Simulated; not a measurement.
# Li3Sb2, a composed functional: a self-consistent calculation at fixed positions

Program: an electronic-structure code (development build), plane waves with its own PAW datasets. The cell is a known structure type with other elements put in, at an estimated volume. It was generated, and needn't be a real material.

## Input

Lengths are in Å, energies in eV and positions fractional. Keys for the starting density, mixing and convergence are left out.

```yaml
crystal:
  lattice:
    - [4.788949, 0.0, 0.0]
    - [-2.394475, 4.147353, 0.0]
    - [-2.394475, 1.382451, 4.955705]
  atoms:
    - { symbol: Li, position: [0.0, 0.0, 0.0] }
    - { symbol: Li, position: [0.399, 0.601, 0.197] }
    - { symbol: Li, position: [0.601, 0.399, 0.803] }
    - { symbol: Sb, position: [0.7946, 0.2054, 0.3838] }
    - { symbol: Sb, position: [0.2054, 0.7946, 0.6162] }
kpoints:
  mp_grid: { grid: [5, 5, 4], shift: [0.5, 0.5, 0.0] }
magnetization:
  spin_polarized: false
scf:
  occupations: { method: fermi_dirac }
  lower_state_search: "off"
hamiltonian:
  pseudopotentials: { kind: paw }
  xc: { exchange: { rpbe: 0.46, pbe: 0.54 }, correlation: lyp }
basis:
  ecutwfc: 420
```

## Result

- Free energy: -13584.9906 eV per cell, -2716.9981 eV per atom (its zero depends on the PAW datasets)
- Energy extrapolated to zero smearing: -13584.9570 eV per cell
- Valence electrons: 39
- k-points at the start of the run: 33
- Spin: not polarised

Electrons near each atom are the smooth valence density's integral over a sphere (radii in Å: Li 1.40, Sb 1.40). The spheres may overlap, only waves up to 11 Å⁻¹ are summed, and the values aren't ionic charges.

| Atom | Electrons |
|---|---|
| Li 1 | 2.52 |
| Li 2 | 2.66 |
| Li 3 | 2.66 |
| Sb 4 | 13.17 |
| Sb 5 | 13.17 |

Long-wave Fourier components of the smooth valence density, as its integral over the cell times exp(-iG·r), in electrons:

| h k l | d, Å | Re | Im |
|---|---|---|---|
| 0 0 1 | 4.956 | -14.0 | 0.00 |
| 0 1 0 | 3.995 | 4.67 | 0.00 |
| 1 -1 -1 | 3.995 | 4.66 | 0.00 |
| 1 0 0 | 3.995 | 4.67 | 0.00 |
| 0 1 1 | 3.622 | -14.2 | 0.00 |
| 1 -1 0 | 3.622 | -14.2 | 0.00 |
| 1 0 -1 | 3.622 | -14.2 | 0.00 |
| 0 1 -1 | 2.768 | 5.99 | 0.00 |
| 1 0 1 | 2.768 | 5.99 | 0.00 |
| 1 -1 -2 | 2.768 | 5.98 | 0.00 |
| 0 0 2 | 2.478 | 0.67 | 0.00 |
| 0 1 2 | 2.417 | 19.0 | 0.00 |
| 1 -1 1 | 2.417 | 19.1 | 0.00 |
| 1 0 -2 | 2.417 | 19.0 | 0.00 |

This state isn't known to be the ground state.
